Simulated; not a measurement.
# Ta6Au2, a composed functional: a self-consistent calculation at fixed positions

Program: an electronic-structure code (development build), plane waves with its own PAW datasets. The cell is disordered. It was generated, and needn't be a real material.

## Input

Lengths are in Å, energies in eV and positions fractional. Keys for the starting density, mixing and convergence are left out.

```yaml
crystal:
  lattice:
    - [4.808123, 0.642615, -0.230676]
    - [0.763354, 6.321148, -0.372404]
    - [-0.648017, 0.694069, 5.100705]
  atoms:
    - { symbol: Ta, position: [0.011656, 0.967037, 0.165385] }
    - { symbol: Ta, position: [0.714054, 0.324429, 0.364699] }
    - { symbol: Ta, position: [0.573943, 0.755524, 0.145515] }
    - { symbol: Ta, position: [0.041206, 0.597613, 0.90383] }
    - { symbol: Ta, position: [0.165511, 0.518369, 0.430939] }
    - { symbol: Ta, position: [0.239905, 0.040963, 0.696517] }
    - { symbol: Au, position: [0.755353, 0.933443, 0.573698] }
    - { symbol: Au, position: [0.607883, 0.379457, 0.836553] }
kpoints:
  mp_grid: { grid: [4, 3, 4], shift: [0.0, 0.0, 0.0] }
magnetization:
  spin_polarized: false
scf:
  occupations: { method: tetrahedron }
  lower_state_search: "off"
hamiltonian:
  pseudopotentials: { kind: paw }
  xc: { exchange: { rpw86: 0.16, rpbe: 0.84 }, correlation: lda }
basis:
  ecutwfc: 420
```

## Result

- Free energy: -86762.7870 eV per cell, -10845.3484 eV per atom (its zero depends on the PAW datasets)
- Valence electrons: 116
- k-points at the start of the run: 26
- Spin: not polarised

Electrons near each atom are the smooth valence density's integral over a sphere (radii in Å: Ta 1.40, Au 1.40). The spheres may overlap, only waves up to 11 Å⁻¹ are summed, and the values aren't ionic charges.

| Atom | Electrons |
|---|---|
| Ta 1 | 11.48 |
| Ta 2 | 11.54 |
| Ta 3 | 11.40 |
| Ta 4 | 11.41 |
| Ta 5 | 11.47 |
| Ta 6 | 11.23 |
| Au 7 | 18.39 |
| Au 8 | 18.18 |

Long-wave Fourier components of the smooth valence density, as its integral over the cell times exp(-iG·r), in electrons:

| h k l | d, Å | Re | Im |
|---|---|---|---|
| 0 1 0 | 6.138 | 0.04 | 3.46 |
| 0 0 1 | 5.100 | -5.54 | 7.33 |
| 1 0 0 | 4.628 | 2.16 | 17.5 |
| 1 1 0 | 4.281 | 11.5 | 12.3 |
| 0 1 1 | 4.138 | -2.58 | 5.09 |
| 1 0 -1 | 3.768 | -3.35 | 1.86 |
| 0 1 -1 | 3.738 | -18.1 | 4.86 |
| 1 1 -1 | 3.432 | 12.5 | -8.55 |
| 1 -1 0 | 3.299 | 2.70 | -4.95 |
| 1 0 1 | 3.164 | -2.19 | -8.77 |
| 1 1 1 | 3.144 | 1.62 | -13.5 |
| 0 2 0 | 3.069 | 18.9 | 18.2 |
| 1 -1 -1 | 3.029 | -12.4 | -14.7 |
| 1 2 0 | 2.942 | -8.92 | -24.9 |

This state isn't known to be the ground state.
